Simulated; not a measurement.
# N2SbTh2, PBE: a self-consistent calculation at fixed positions

Program: an electronic-structure code (development build), plane waves with its own PAW datasets. The cell is strained, with displaced atoms. It was generated, and needn't be a real material.

## Input

Lengths are in Å, energies in eV and positions fractional. Keys for the starting density, mixing and convergence are left out.

```yaml
crystal:
  lattice:
    - [0.015627, 4.11172, -0.001919]
    - [4.081668, 0.015627, -0.018677]
    - [2.079944, 2.066889, -6.822622]
  atoms:
    - { symbol: "N", position: [0.219718, 0.739421, 0.510399] }
    - { symbol: "N", position: [0.798962, 0.243803, 0.484259] }
    - { symbol: Sb, position: [0.999695, 0.979202, 0.998834] }
    - { symbol: Th, position: [0.322444, 0.349971, 0.322421] }
    - { symbol: Th, position: [0.664502, 0.626098, 0.691425] }
kpoints:
  mp_grid: { grid: [5, 5, 3], shift: [0.0, 0.0, 0.0] }
magnetization:
  spin_polarized: false
scf:
  occupations: { method: fermi_dirac }
  lower_state_search: "off"
hamiltonian:
  pseudopotentials: { kind: paw }
  xc: pbe
basis:
  ecutwfc: 420
```

## Result

- Free energy: -33726.7572 eV per cell, -6745.3514 eV per atom (its zero depends on the PAW datasets)
- Energy extrapolated to zero smearing: -33726.7249 eV per cell
- Valence electrons: 49
- k-points at the start of the run: 38
- Spin: not polarised

Electrons near each atom are the smooth valence density's integral over a sphere (radii in Å: N 1.02, Sb 1.40, Th 1.40). The spheres may overlap, only waves up to 11 Å⁻¹ are summed, and the values aren't ionic charges.

| Atom | Electrons |
|---|---|
| N 1 | 4.91 |
| N 2 | 4.95 |
| Sb 3 | 13.08 |
| Th 4 | 8.73 |
| Th 5 | 8.59 |

Long-wave Fourier components of the smooth valence density, as its integral over the cell times exp(-iG·r), in electrons:

| h k l | d, Å | Re | Im |
|---|---|---|---|
| 0 0 1 | 6.812 | -3.70 | 0.24 |
| 1 0 1 | 3.937 | 2.13 | 0.20 |
| 1 0 0 | 3.935 | 7.30 | -0.36 |
| 0 1 1 | 3.920 | 4.96 | 1.31 |
| 0 1 0 | 3.900 | 2.97 | 0.81 |
| 0 0 2 | 3.406 | 10.9 | 1.00 |
| 0 1 2 | 3.050 | 18.0 | 1.31 |
| 1 0 2 | 3.049 | 17.3 | -0.21 |
| 1 0 -1 | 3.047 | 14.5 | 0.79 |
| 0 1 -1 | 3.022 | 17.0 | 2.00 |
| 1 1 1 | 2.908 | 9.00 | 1.66 |
| 1 -1 0 | 2.886 | 8.85 | -0.58 |
| 1 1 2 | 2.681 | 11.6 | 1.24 |
| 1 1 0 | 2.667 | 11.8 | 0.77 |

This state isn't known to be the ground state.
